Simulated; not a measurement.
# HgSbF6, a composed functional: a self-consistent calculation at fixed positions

Program: an electronic-structure code (development build), plane waves with its own PAW datasets. The cell is a known structure type with other elements put in, at an estimated volume, with no exact symmetry. It was generated, and needn't be a real material.

## Input

Lengths are in Å, energies in eV and positions fractional. Keys for the starting density, mixing and convergence are left out.

```yaml
crystal:
  lattice:
    - [0.03415981, 6.02787316, 0.08629043]
    - [6.12183122, 0.03415981, -0.01449055]
    - [3.08904999, 2.96518679, -4.68308561]
  atoms:
    - { symbol: Hg, position: [0.99631, 0.000824, 0.002351] }
    - { symbol: Sb, position: [0.497772, 0.492546, 0.00633] }
    - { symbol: F, position: [0.238251, 0.249737, 0.000435] }
    - { symbol: F, position: [0.247685, 0.751537, 0.999726] }
    - { symbol: F, position: [0.765209, 0.766286, 0.998604] }
    - { symbol: F, position: [0.759865, 0.249019, 0.993265] }
    - { symbol: F, position: [0.217566, 0.217783, 0.566618] }
    - { symbol: F, position: [0.794396, 0.78453, 0.431615] }
kpoints:
  mp_grid: { grid: [4, 4, 4], shift: [0.5, 0.5, 0.0] }
magnetization:
  spin_polarized: false
scf:
  occupations: { method: fermi_dirac, width: 0.0166 }
  lower_state_search: "off"
hamiltonian:
  pseudopotentials: { kind: paw }
  xc:
    exchange: { pbe: { weight: 1.0, kappa: 0.554, mu: 0.1932 } }
    correlation: { pbe: { weight: 1.0, beta: 0.0696 } }
basis:
  ecutwfc: 420
```

## Result

- Free energy: -25034.9044 eV per cell, -3129.3631 eV per atom (its zero depends on the PAW datasets)
- Energy extrapolated to zero smearing: -25034.9033 eV per cell
- Valence electrons: 77
- k-points at the start of the run: 32
- Spin: not polarised

Electrons near each atom are the smooth valence density's integral over a sphere (radii in Å: Hg 1.40, Sb 1.40, F 0.96). The spheres may overlap, only waves up to 11 Å⁻¹ are summed, and the values aren't ionic charges.

| Atom | Electrons |
|---|---|
| Hg 1 | 18.84 |
| Sb 2 | 12.59 |
| F 3 | 6.66 |
| F 4 | 6.66 |
| F 5 | 6.67 |
| F 6 | 6.68 |
| F 7 | 6.63 |
| F 8 | 6.64 |

Long-wave Fourier components of the smooth valence density, as its integral over the cell times exp(-iG·r), in electrons:

| h k l | d, Å | Re | Im |
|---|---|---|---|
| 0 1 1 | 5.147 | 8.54 | -0.41 |
| 1 0 0 | 5.145 | 9.52 | 0.08 |
| 0 1 0 | 5.124 | 8.29 | -0.65 |
| 1 0 1 | 5.014 | 8.38 | 0.35 |
| 0 0 1 | 4.718 | 41.0 | -0.42 |
| 1 1 1 | 4.319 | 38.8 | 0.45 |
| 1 -1 0 | 4.270 | 38.5 | 0.47 |
| 1 1 0 | 3.212 | 12.0 | 1.65 |
| 1 -1 -1 | 3.204 | 11.9 | 1.90 |
| 1 1 2 | 3.159 | 11.6 | 0.84 |
| 1 -1 1 | 3.129 | 11.4 | 0.24 |
| 0 2 1 | 3.061 | 10.4 | 0.92 |
| 2 0 1 | 3.013 | 10.3 | 0.00 |
| 1 0 -1 | 2.821 | -1.56 | 0.25 |

This state isn't known to be the ground state.
